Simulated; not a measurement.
# Ho4F11, a composed functional: a self-consistent calculation at fixed positions

Program: an electronic-structure code (development build), plane waves with its own PAW datasets. The cell is a crystal's, with a point defect. It was generated, and needn't be a real material.

## Input

Lengths are in Å, energies in eV and positions fractional. Keys for the starting density, mixing and convergence are left out.

```yaml
crystal:
  lattice:
    - [6.500819, 0.023433, 0.002895]
    - [0.025157, 7.032146, -0.028121]
    - [0.00198, -0.017912, 4.458027]
  atoms:
    - { symbol: Ho, position: [0.359574, 0.233046, 0.074816] }
    - { symbol: Ho, position: [0.097107, 0.755075, 0.54579] }
    - { symbol: Ho, position: [0.897734, 0.210698, 0.429628] }
    - { symbol: Ho, position: [0.651572, 0.73614, 0.945739] }
    - { symbol: F, position: [0.517033, 0.191092, 0.557759] }
    - { symbol: F, position: [0.96901, 0.750609, 0.081735] }
    - { symbol: F, position: [0.044403, 0.260663, 0.955601] }
    - { symbol: F, position: [0.477591, 0.754647, 0.47796] }
    - { symbol: F, position: [0.151864, 0.065035, 0.325788] }
    - { symbol: F, position: [0.331481, 0.924218, 0.899128] }
    - { symbol: F, position: [0.641315, 0.467691, 0.152013] }
    - { symbol: F, position: [0.816189, 0.566626, 0.632197] }
    - { symbol: F, position: [0.864294, 0.95709, 0.634049] }
    - { symbol: F, position: [0.639423, 0.082157, 0.103244] }
    - { symbol: F, position: [0.340774, 0.584205, 0.813599] }
kpoints:
  mp_grid: { grid: [3, 3, 4], shift: [0.0, 0.5, 0.5] }
magnetization:
  spin_polarized: false
scf:
  occupations: { method: fermi_dirac }
hamiltonian:
  pseudopotentials: { kind: paw }
  xc: { exchange: r2scan, correlation: pbe }
basis:
  ecutwfc: 500
```

## Result

- Free energy: -54238.8284 eV per cell, -3615.9219 eV per atom (its zero depends on the PAW datasets)
- Energy extrapolated to zero smearing: -54238.0554 eV per cell
- Valence electrons: 161
- k-points at the start of the run: 18
- Spin: not polarised

Electrons near each atom are the smooth valence density's integral over a sphere (radii in Å: Ho 1.40, F 0.96). The spheres may overlap, only waves up to 11 Å⁻¹ are summed, and the values aren't ionic charges.

| Atom | Electrons |
|---|---|
| Ho 1 | 18.93 |
| Ho 2 | 18.85 |
| Ho 3 | 19.05 |
| Ho 4 | 18.89 |
| F 5 | 6.74 |
| F 6 | 6.81 |
| F 7 | 6.80 |
| F 8 | 6.75 |
| F 9 | 6.89 |
| F 10 | 6.77 |
| F 11 | 6.79 |
| F 12 | 6.80 |
| F 13 | 6.87 |
| F 14 | 6.81 |
| F 15 | 6.76 |

Long-wave Fourier components of the smooth valence density, as its integral over the cell times exp(-iG·r), in electrons:

| h k l | d, Å | Re | Im |
|---|---|---|---|
| 0 1 0 | 7.032 | 13.8 | 4.84 |
| 1 0 0 | 6.501 | 2.37 | 5.14 |
| 1 1 0 | 4.791 | 0.77 | -4.94 |
| 1 -1 0 | 4.756 | 11.8 | -8.41 |
| 0 0 1 | 4.458 | 3.90 | 0.18 |
| 0 1 -1 | 3.779 | 21.8 | 3.68 |
| 0 1 1 | 3.752 | -33.7 | -9.82 |
| 1 0 1 | 3.678 | -31.8 | -3.95 |
| 1 0 -1 | 3.675 | -32.5 | -2.99 |
| 0 2 0 | 3.516 | -51.1 | -23.5 |
| 1 1 -1 | 3.271 | -33.2 | -1.80 |
| 1 -1 1 | 3.263 | 19.5 | -5.22 |
| 1 1 1 | 3.256 | -40.4 | -5.76 |
| 2 0 0 | 3.250 | 8.91 | 3.83 |

This state isn't known to be the ground state.
